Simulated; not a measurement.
# SnBa2O4, a composed functional: a self-consistent calculation at fixed positions

Program: an electronic-structure code (development build), plane waves with its own PAW datasets. The cell matches entry 1539932 of the Crystallography Open Database, at 1.041 times its volume per atom.

## Input

Lengths are in Å, energies in eV and positions fractional. Keys for the starting density, mixing and convergence are left out.

```yaml
crystal:
  lattice:
    - [0.0, 4.185789, 0.0]
    - [4.185789, 0.0, 0.0]
    - [2.092894, 2.092894, -6.724627]
  atoms:
    - { symbol: Sn, position: [0.0, 0.0, 0.0] }
    - { symbol: Ba, position: [0.355, 0.355, 0.29] }
    - { symbol: Ba, position: [0.645, 0.645, 0.71] }
    - { symbol: O, position: [0.0, 0.5, 0.0] }
    - { symbol: O, position: [0.5, 0.0, 0.0] }
    - { symbol: O, position: [0.155, 0.155, 0.69] }
    - { symbol: O, position: [0.845, 0.845, 0.31] }
kpoints:
  mp_grid: { grid: [5, 5, 3], shift: [0.0, 0.0, 0.5] }
magnetization:
  spin_polarized: false
scf:
  occupations: { method: fermi_dirac, width: 0.0514 }
  lower_state_search: "off"
hamiltonian:
  pseudopotentials: { kind: paw }
  xc:
    exchange: { pbe: { weight: 1.0, kappa: 0.981, mu: 0.2087 } }
    correlation: { pbe: { weight: 1.0, beta: 0.0737 } }
basis:
  ecutwfc: 420
```

## Result

- Free energy: -20166.8397 eV per cell, -2880.9771 eV per atom (its zero depends on the PAW datasets)
- Energy extrapolated to zero smearing: -20166.8397 eV per cell
- Valence electrons: 58
- k-points at the start of the run: 24
- Spin: not polarised

Electrons near each atom are the smooth valence density's integral over a sphere (radii in Å: Sn 1.40, Ba 1.40, O 0.95). The spheres may overlap, only waves up to 11 Å⁻¹ are summed, and the values aren't ionic charges.

| Atom | Electrons |
|---|---|
| Sn 1 | 12.66 |
| Ba 2 | 7.39 |
| Ba 3 | 7.39 |
| O 4 | 5.71 |
| O 5 | 5.71 |
| O 6 | 5.62 |
| O 7 | 5.62 |

Long-wave Fourier components of the smooth valence density, as its integral over the cell times exp(-iG·r), in electrons:

| h k l | d, Å | Re | Im |
|---|---|---|---|
| 0 0 1 | 6.725 | 15.6 | 0.00 |
| 0 1 0 | 3.997 | 9.29 | 0.00 |
| 0 1 1 | 3.997 | 9.29 | 0.00 |
| 1 0 0 | 3.997 | 9.29 | 0.00 |
| 1 0 1 | 3.997 | 9.29 | 0.00 |
| 0 0 2 | 3.362 | 3.91 | 0.00 |
| 0 1 2 | 3.059 | 5.67 | 0.00 |
| 0 1 -1 | 3.059 | 5.67 | 0.00 |
| 1 0 2 | 3.059 | 5.67 | 0.00 |
| 1 0 -1 | 3.059 | 5.67 | 0.00 |
| 1 1 1 | 2.960 | 14.8 | 0.00 |
| 1 -1 0 | 2.960 | 14.8 | 0.00 |
| 1 1 0 | 2.709 | -5.67 | 0.00 |
| 1 1 2 | 2.709 | -5.67 | 0.00 |

This state isn't known to be the ground state.
